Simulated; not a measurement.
# BiCdCl3, PBE: a self-consistent calculation at fixed positions

Program: an electronic-structure code (development build), plane waves with its own PAW datasets. The cell is a crystal's, with a point defect. It was generated, and needn't be a real material.

## Input

Lengths are in Å, energies in eV and positions fractional. Keys for the starting density, mixing and convergence are left out.

```yaml
crystal:
  lattice:
    - [5.096148, 0.004241, 0.001276]
    - [0.004241, 5.10612, -0.001689]
    - [0.001276, -0.001689, 5.101666]
  atoms:
    - { symbol: Bi, position: [0.033189, 0.034076, 0.010183] }
    - { symbol: Cd, position: [0.512569, 0.500085, 0.500039] }
    - { symbol: Cl, position: [0.017265, 0.470937, 0.512143] }
    - { symbol: Cl, position: [0.443277, 0.938164, 0.555882] }
    - { symbol: Cl, position: [0.477638, 0.534694, 0.960744] }
kpoints:
  mp_grid: { grid: [4, 4, 4], shift: [0.5, 0.5, 0.0] }
magnetization:
  spin_polarized: false
scf:
  occupations: { method: fermi_dirac }
  lower_state_search: "off"
hamiltonian:
  pseudopotentials: { kind: paw }
  xc: pbe
basis:
  ecutwfc: 420
```

## Result

- Free energy: -23890.5724 eV per cell, -4778.1145 eV per atom (its zero depends on the PAW datasets)
- Energy extrapolated to zero smearing: -23890.5000 eV per cell
- Valence electrons: 56
- k-points at the start of the run: 32
- Spin: not polarised

Electrons near each atom are the smooth valence density's integral over a sphere (radii in Å: Bi 1.40, Cd 1.40, Cl 1.28). The spheres may overlap, only waves up to 11 Å⁻¹ are summed, and the values aren't ionic charges.

| Atom | Electrons |
|---|---|
| Bi 1 | 12.52 |
| Cd 2 | 18.83 |
| Cl 3 | 6.21 |
| Cl 4 | 6.27 |
| Cl 5 | 6.24 |

Long-wave Fourier components of the smooth valence density, as its integral over the cell times exp(-iG·r), in electrons:

| h k l | d, Å | Re | Im |
|---|---|---|---|
| 0 1 0 | 5.106 | -11.5 | -0.12 |
| 0 0 1 | 5.102 | -10.8 | 2.96 |
| 1 0 0 | 5.096 | -10.8 | -4.35 |
| 0 1 -1 | 3.610 | 21.1 | -1.27 |
| 1 1 0 | 3.610 | 20.0 | -8.60 |
| 0 1 1 | 3.608 | 19.4 | -2.43 |
| 1 0 1 | 3.606 | 19.7 | -4.49 |
| 1 0 -1 | 3.605 | 18.6 | 0.94 |
| 1 -1 0 | 3.604 | 19.6 | 1.81 |
| 1 1 -1 | 2.947 | 2.14 | 0.83 |
| 1 1 1 | 2.947 | 3.44 | -0.58 |
| 1 -1 1 | 2.945 | 3.57 | 0.02 |
| 1 -1 -1 | 2.942 | 4.48 | 2.25 |
| 0 2 0 | 2.553 | 24.6 | -0.99 |

This state isn't known to be the ground state.
